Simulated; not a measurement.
# Ag2Si2Eu, PBE: a self-consistent calculation at fixed positions

Program: an electronic-structure code (development build), plane waves with its own PAW datasets. The cell is disordered. It was generated, and needn't be a real material.

## Input

Lengths are in Å, energies in eV and positions fractional. Keys for the starting density, mixing and convergence are left out.

```yaml
crystal:
  lattice:
    - [4.010964, 1.006399, 1.03943]
    - [0.203917, 4.694638, -0.511917]
    - [-0.168386, 0.840595, 5.243195]
  atoms:
    - { symbol: Ag, position: [0.016291, 0.272119, 0.632263] }
    - { symbol: Ag, position: [0.490195, 0.063186, 0.897236] }
    - { symbol: Si, position: [0.083204, 0.745732, 0.793587] }
    - { symbol: Si, position: [0.290103, 0.46523, 0.207141] }
    - { symbol: Eu, position: [0.643242, 0.800703, 0.383037] }
kpoints:
  mp_grid: { grid: [5, 4, 4], shift: [0.0, 0.0, 0.0] }
magnetization:
  spin_polarized: false
scf:
  occupations: { method: fermi_dirac }
  lower_state_search: "off"
hamiltonian:
  pseudopotentials: { kind: paw }
  xc: pbe
basis:
  ecutwfc: 420
```

## Result

- Free energy: -25211.9807 eV per cell, -5042.3961 eV per atom (its zero depends on the PAW datasets)
- Energy extrapolated to zero smearing: -25211.5809 eV per cell
- Valence electrons: 63
- k-points at the start of the run: 42
- Spin: not polarised

Electrons near each atom are the smooth valence density's integral over a sphere (radii in Å: Ag 1.40, Si 1.40, Eu 1.40). The spheres may overlap, only waves up to 11 Å⁻¹ are summed, and the values aren't ionic charges.

| Atom | Electrons |
|---|---|
| Ag 1 | 18.28 |
| Ag 2 | 18.31 |
| Si 3 | 3.33 |
| Si 4 | 3.36 |
| Eu 5 | 14.90 |

Long-wave Fourier components of the smooth valence density, as the integral over the cell of the density times exp(-iG·r), in electrons:

| h k l | d, Å | Re | Im |
|---|---|---|---|
| 0 0 1 | 5.146 | -6.60 | 12.8 |
| 0 1 0 | 4.578 | 13.9 | -7.59 |
| 1 0 0 | 4.005 | -6.26 | 4.01 |
| 1 0 1 | 3.617 | -8.71 | 1.50 |
| 1 1 0 | 3.463 | -25.7 | -9.83 |
| 0 1 -1 | 3.444 | -9.83 | -7.79 |
| 0 1 1 | 3.398 | 26.7 | 3.02 |
| 1 1 1 | 3.184 | 4.02 | 12.4 |
| 1 0 -1 | 2.843 | -19.1 | -11.6 |
| 1 -1 0 | 2.705 | -6.18 | 13.7 |
| 1 1 -1 | 2.638 | -4.78 | 15.8 |
| 1 -1 1 | 2.585 | -10.7 | -26.5 |
| 0 0 2 | 2.573 | 1.84 | 7.72 |
| 1 0 2 | 2.454 | -11.2 | -24.0 |

This state isn't known to be the ground state. Spin polarisation was switched off, and a magnetic state may lie much lower.
